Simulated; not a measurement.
# Zn12F23, r2SCAN: a self-consistent calculation at fixed positions

Program: an electronic-structure code (development build), plane waves with its own PAW datasets. The cell is a crystal's, with a point defect. It was generated, and needn't be a real material.

## Input

Lengths are in Å, energies in eV and positions fractional. Keys for the starting density, mixing and convergence are left out.

```yaml
crystal:
  lattice:
    - [4.65838786, 4.65838786, 0.0]
    - [-4.65838786, 4.65838786, 0.0]
    - [0.0, 0.0, 9.22360796]
  atoms:
    - { symbol: Zn, position: [0.0, 0.0, 0.0], spin: 0.3333 }
    - { symbol: Zn, position: [0.0, 0.0, 0.333333333] }
    - { symbol: Zn, position: [0.0, 0.0, 0.666666667], spin: 0.3333 }
    - { symbol: Zn, position: [0.5, 0.5, 0.0] }
    - { symbol: Zn, position: [0.5, 0.5, 0.333333333] }
    - { symbol: Zn, position: [0.5, 0.5, 0.666666667] }
    - { symbol: Zn, position: [0.5, 0.0, 0.166666667] }
    - { symbol: Zn, position: [0.5, 0.0, 0.5] }
    - { symbol: Zn, position: [0.5, 0.0, 0.833333333] }
    - { symbol: Zn, position: [0.0, 0.5, 0.166666667] }
    - { symbol: Zn, position: [0.0, 0.5, 0.5] }
    - { symbol: Zn, position: [0.0, 0.5, 0.833333333], spin: 0.3333 }
    - { symbol: F, position: [0.304, 0.0, 0.0] }
    - { symbol: F, position: [0.304, 0.0, 0.333333333] }
    - { symbol: F, position: [0.304, 0.0, 0.666666667] }
    - { symbol: F, position: [0.804, 0.5, 0.0] }
    - { symbol: F, position: [0.804, 0.5, 0.333333333] }
    - { symbol: F, position: [0.804, 0.5, 0.666666667] }
    - { symbol: F, position: [0.696, 0.0, 0.0] }
    - { symbol: F, position: [0.696, 0.0, 0.333333333] }
    - { symbol: F, position: [0.696, 0.0, 0.666666667] }
    - { symbol: F, position: [0.196, 0.5, 0.0] }
    - { symbol: F, position: [0.196, 0.5, 0.333333333] }
    - { symbol: F, position: [0.196, 0.5, 0.666666667] }
    - { symbol: F, position: [0.5, 0.696, 0.166666667] }
    - { symbol: F, position: [0.5, 0.696, 0.5] }
    - { symbol: F, position: [0.5, 0.696, 0.833333333] }
    - { symbol: F, position: [0.0, 0.196, 0.166666667] }
    - { symbol: F, position: [0.0, 0.196, 0.5] }
    - { symbol: F, position: [0.0, 0.196, 0.833333333] }
    - { symbol: F, position: [0.5, 0.304, 0.166666667] }
    - { symbol: F, position: [0.5, 0.304, 0.5] }
    - { symbol: F, position: [0.5, 0.304, 0.833333333] }
    - { symbol: F, position: [0.0, 0.804, 0.166666667] }
    - { symbol: F, position: [0.0, 0.804, 0.5] }
kpoints:
  mp_grid: { grid: [3, 3, 2], shift: [0.0, 0.0, 0.5] }
magnetization:
  spin_polarized: true
scf:
  occupations: { method: gaussian, width: 0.0236 }
hamiltonian:
  pseudopotentials: { kind: paw }
  xc: r2scan
basis:
  ecutwfc: 500
```

## Result

- Free energy: -58552.9236 eV per cell, -1672.9407 eV per atom (its zero depends on the PAW datasets)
- Energy extrapolated to zero smearing: -58552.9236 eV per cell
- Valence electrons: 305
- k-points at the start of the run: 4
- Spin: collinear

Electrons near each atom are the smooth valence density's integral over a sphere (radii in Å: Zn 1.40, F 0.96). The spheres may overlap, only waves up to 11 Å⁻¹ are summed, and the values aren't ionic charges. The spin moments are the program's own, from other spheres that don't overlap.

| Atom | Electrons | Spin moment, μB |
|---|---|---|
| Zn 1 | 11.53 | 0.03 |
| Zn 2 | 11.69 | 0.00 |
| Zn 3 | 11.53 | 0.03 |
| Zn 4 | 11.69 | 0.00 |
| Zn 5 | 11.69 | 0.00 |
| Zn 6 | 11.69 | 0.00 |
| Zn 7 | 11.69 | 0.00 |
| Zn 8 | 11.69 | 0.00 |
| Zn 9 | 11.69 | 0.00 |
| Zn 10 | 11.69 | 0.00 |
| Zn 11 | 11.69 | 0.00 |
| Zn 12 | 11.51 | 0.03 |
| F 13 | 6.77 | 0.02 |
| F 14 | 6.78 | 0.00 |
| F 15 | 6.77 | 0.02 |
| F 16 | 6.77 | 0.01 |
| F 17 | 6.78 | 0.00 |
| F 18 | 6.77 | 0.01 |
| F 19 | 6.77 | 0.02 |
| F 20 | 6.78 | 0.00 |
| F 21 | 6.77 | 0.02 |
| F 22 | 6.77 | 0.01 |
| F 23 | 6.78 | 0.00 |
| F 24 | 6.77 | 0.01 |
| F 25 | 6.78 | 0.00 |
| F 26 | 6.78 | 0.00 |
| F 27 | 6.78 | 0.01 |
| F 28 | 6.78 | 0.00 |
| F 29 | 6.78 | 0.00 |
| F 30 | 6.77 | 0.03 |
| F 31 | 6.78 | 0.00 |
| F 32 | 6.78 | 0.00 |
| F 33 | 6.78 | 0.00 |
| F 34 | 6.77 | 0.01 |
| F 35 | 6.77 | 0.01 |

Long-wave Fourier components of the smooth valence density, as its integral over the cell times exp(-iG·r), in electrons:

| h k l | d, Å | Re | Im |
|---|---|---|---|
| 0 0 1 | 9.224 | -3.41 | -5.92 |
| 0 1 0 | 6.588 | -2.20 | -6.26 |
| 1 0 0 | 6.588 | -6.66 | 0.00 |
| 0 1 1 | 5.361 | 4.21 | -4.90 |
| 0 1 -1 | 5.361 | -6.35 | -1.20 |
| 1 0 1 | 5.361 | -3.24 | -5.61 |
| 1 0 -1 | 5.361 | -3.24 | 5.61 |
| 1 1 0 | 4.658 | -2.09 | -5.93 |
| 1 -1 0 | 4.658 | -2.09 | 5.93 |
| 0 0 2 | 4.612 | 3.14 | -5.44 |
| 1 1 1 | 4.158 | 3.99 | -4.64 |
| 1 1 -1 | 4.158 | -6.02 | -1.14 |
| 1 -1 1 | 4.158 | -6.02 | 1.14 |
| 1 -1 -1 | 4.158 | 3.99 | 4.64 |

This state isn't known to be the ground state.
